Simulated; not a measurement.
# P2Bi4, a composed functional: a self-consistent calculation at fixed positions

Program: an electronic-structure code (development build), plane waves with its own PAW datasets. The cell is a known structure type with other elements put in, then strained and with its atoms displaced. It was generated, and needn't be a real material.

## Input

Lengths are in Å, energies in eV and positions fractional. Keys for the starting density, mixing and convergence are left out.

```yaml
crystal:
  lattice:
    - [4.047834, -0.115104, 0.065761]
    - [0.73395, 6.386582, -0.026726]
    - [1.934067, 0.731441, 6.410622]
  atoms:
    - { symbol: P, position: [0.623188, 0.146753, 0.952935] }
    - { symbol: P, position: [0.397762, 0.854578, 0.029825] }
    - { symbol: Bi, position: [0.457129, 0.218536, 0.659161] }
    - { symbol: Bi, position: [0.566312, 0.772654, 0.340511] }
    - { symbol: Bi, position: [0.155821, 0.317016, 0.194834] }
    - { symbol: Bi, position: [0.825536, 0.672336, 0.781861] }
kpoints:
  mp_grid: { grid: [5, 3, 3], shift: [0.5, 0.0, 0.0] }
magnetization:
  spin_polarized: false
scf:
  occupations: { method: fermi_dirac }
  lower_state_search: "off"
hamiltonian:
  pseudopotentials: { kind: paw }
  xc: { exchange: rpw86, correlation: pbe }
basis:
  ecutwfc: 420
```

## Result

- Free energy: -51460.8384 eV per cell, -8576.8064 eV per atom (its zero depends on the PAW datasets)
- Energy extrapolated to zero smearing: -51460.7730 eV per cell
- Valence electrons: 70
- k-points at the start of the run: 23
- Spin: not polarised

Electrons near each atom are the smooth valence density's integral over a sphere (radii in Å: P 1.39, Bi 1.40). The spheres may overlap, only waves up to 11 Å⁻¹ are summed, and the values aren't ionic charges.

| Atom | Electrons |
|---|---|
| P 1 | 5.19 |
| P 2 | 5.08 |
| Bi 3 | 12.96 |
| Bi 4 | 12.87 |
| Bi 5 | 12.86 |
| Bi 6 | 12.89 |

Long-wave Fourier components of the smooth valence density, as its integral over the cell times exp(-iG·r), in electrons:

| h k l | d, Å | Re | Im |
|---|---|---|---|
| 0 0 1 | 6.383 | 0.86 | 0.91 |
| 0 1 0 | 6.361 | -2.01 | -0.27 |
| 0 1 1 | 4.794 | -0.18 | -1.63 |
| 0 1 -1 | 4.264 | -1.25 | -1.28 |
| 1 0 0 | 3.860 | -12.6 | 2.22 |
| 1 0 1 | 3.835 | -2.74 | -2.85 |
| 1 1 1 | 3.469 | -15.5 | -0.64 |
| 1 1 0 | 3.372 | -25.9 | -1.23 |
| 1 -1 0 | 3.232 | 8.15 | 0.18 |
| 0 0 2 | 3.192 | -17.5 | -1.71 |
| 0 2 0 | 3.181 | -27.0 | -1.55 |
| 1 -1 1 | 3.126 | 24.0 | 0.36 |
| 0 1 2 | 2.996 | -13.2 | -0.36 |
| 0 2 1 | 2.990 | 21.4 | 1.99 |

This state isn't known to be the ground state.
